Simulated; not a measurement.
# YbBi2O4Br, r2SCAN +U: a self-consistent calculation at fixed positions

Program: an electronic-structure code (development build), plane waves with its own PAW datasets. The cell is a known structure type with other elements put in, at an estimated volume. It was generated, and needn't be a real material.

## Input

Lengths are in Å, energies in eV and positions fractional. Keys for the starting density, mixing and convergence are left out.

```yaml
crystal:
  lattice:
    - [3.845526, 0.0, 0.0]
    - [0.0, 3.845526, 0.0]
    - [0.0, 0.0, 9.131221]
  atoms:
    - { symbol: Yb, position: [0.0, 0.0, 0.0] }
    - { symbol: Bi, position: [0.5, 0.5, 0.7293] }
    - { symbol: Bi, position: [0.5, 0.5, 0.2707] }
    - { symbol: O, position: [0.5, 0.0, 0.854] }
    - { symbol: O, position: [0.0, 0.5, 0.854] }
    - { symbol: O, position: [0.5, 0.0, 0.146] }
    - { symbol: O, position: [0.0, 0.5, 0.146] }
    - { symbol: Br, position: [0.0, 0.0, 0.5] }
kpoints:
  mp_grid: { grid: [5, 5, 2], shift: [0.0, 0.0, 0.0] }
magnetization:
  spin_polarized: true
scf:
  occupations: { method: cold, width: 0.0344 }
hamiltonian:
  pseudopotentials: { kind: paw }
  xc: r2scan
  hubbard:
    projectors: all-electron-ortho-atomic
    sites:
      - { species: Yb, l: f, u_eff: 3.72 }
      - { species: O, l: p, u_eff: 4.45 }
    double_counting: amf
basis:
  ecutwfc: 500
```

## Result

- Free energy: -43702.5463 eV per cell, -5462.8183 eV per atom (its zero depends on the PAW datasets)
- Energy extrapolated to zero smearing: -43702.5463 eV per cell
- Valence electrons: 85
- k-points at the start of the run: 12
- Spin: collinear
- Total spin moment of the cell: about 1.0 μB

Electrons near each atom are the smooth valence density's integral over a sphere (radii in Å: Yb 1.40, Bi 1.40, O 0.95, Br 1.40). The spheres may overlap, only waves up to 11 Å⁻¹ are summed, and the values aren't ionic charges. The spin moments are the program's own, from other spheres that don't overlap.

| Atom | Electrons | Spin moment, μB |
|---|---|---|
| Yb 1 | 21.95 | 0.99 |
| Bi 2 | 12.72 | 0.00 |
| Bi 3 | 12.72 | 0.00 |
| O 4 | 5.74 | 0.00 |
| O 5 | 5.74 | 0.00 |
| O 6 | 5.74 | 0.00 |
| O 7 | 5.74 | 0.00 |
| Br 8 | 6.11 | 0.00 |

Long-wave Fourier components of the smooth valence density, as its integral over the cell times exp(-iG·r), in electrons:

| h k l | d, Å | Re | Im |
|---|---|---|---|
| 0 0 1 | 9.131 | 27.0 | 0.00 |
| 0 0 2 | 4.566 | -2.04 | 0.00 |
| 0 1 0 | 3.845 | 3.23 | 0.00 |
| 1 0 0 | 3.845 | 3.23 | 0.00 |
| 0 1 1 | 3.544 | 16.5 | 0.00 |
| 0 1 -1 | 3.544 | 16.5 | 0.00 |
| 1 0 1 | 3.544 | 16.5 | 0.00 |
| 1 0 -1 | 3.544 | 16.5 | 0.00 |
| 0 0 3 | 3.044 | 2.58 | 0.00 |
| 0 1 2 | 2.941 | 33.7 | 0.00 |
| 0 1 -2 | 2.941 | 33.7 | 0.00 |
| 1 0 2 | 2.941 | 33.7 | 0.00 |
| 1 0 -2 | 2.941 | 33.7 | 0.00 |
| 1 1 0 | 2.719 | 14.7 | 0.00 |

This state isn't known to be the ground state.
